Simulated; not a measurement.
# SnErPd2, PBE: a self-consistent calculation at fixed positions

Program: an electronic-structure code (development build), plane waves with its own PAW datasets. The cell matches entry 1524550 of the Crystallography Open Database, at 1.001 times its volume per atom.

## Input

Lengths are in Å, energies in eV and positions fractional. Keys for the starting density, mixing and convergence are left out.

```yaml
crystal:
  lattice:
    - [0.0, 3.343467, 3.343467]
    - [3.343467, 0.0, 3.343467]
    - [3.343467, 3.343467, 0.0]
  atoms:
    - { symbol: Sn, position: [0.5, 0.5, 0.5] }
    - { symbol: Er, position: [0.0, 0.0, 0.0] }
    - { symbol: Pd, position: [0.25, 0.25, 0.25] }
    - { symbol: Pd, position: [0.75, 0.75, 0.75] }
kpoints:
  mp_grid: { grid: [5, 5, 5], shift: [0.0, 0.0, 0.0] }
magnetization:
  spin_polarized: false
scf:
  occupations: { method: fermi_dirac }
  lower_state_search: "off"
hamiltonian:
  pseudopotentials: { kind: paw }
  xc: pbe
basis:
  ecutwfc: 420
```

## Result

- Free energy: -32059.0047 eV per cell, -8014.7512 eV per atom (its zero depends on the PAW datasets)
- Energy extrapolated to zero smearing: -32058.6966 eV per cell
- Valence electrons: 72
- k-points at the start of the run: 10
- Spin: not polarised

Electrons near each atom are the smooth valence density's integral over a sphere (radii in Å: Sn 1.40, Er 1.40, Pd 1.40). The spheres may overlap, only waves up to 11 Å⁻¹ are summed, and the values aren't ionic charges.

| Atom | Electrons |
|---|---|
| Sn 1 | 12.32 |
| Er 2 | 20.15 |
| Pd 3 | 17.35 |
| Pd 4 | 17.35 |

Long-wave Fourier components of the smooth valence density, as its integral over the cell times exp(-iG·r), in electrons:

| h k l | d, Å | Re | Im |
|---|---|---|---|
| 0 1 0 | 3.861 | 6.91 | 0.00 |
| 1 0 0 | 3.861 | 6.91 | 0.00 |
| 1 1 1 | 3.861 | 6.91 | 0.00 |
| 0 0 1 | 3.861 | 6.91 | 0.00 |
| 0 1 1 | 3.344 | -0.84 | 0.00 |
| 1 0 1 | 3.344 | -0.84 | 0.00 |
| 1 1 0 | 3.344 | -0.84 | 0.00 |
| 1 2 1 | 2.364 | 37.0 | 0.00 |
| 2 1 1 | 2.364 | 37.0 | 0.00 |
| 1 1 2 | 2.364 | 37.0 | 0.00 |
| 1 -1 0 | 2.364 | 37.0 | 0.00 |
| 0 1 -1 | 2.364 | 37.0 | 0.00 |
| 1 0 -1 | 2.364 | 37.0 | 0.00 |
| 0 2 1 | 2.016 | 5.08 | 0.00 |

This state isn't known to be the ground state.
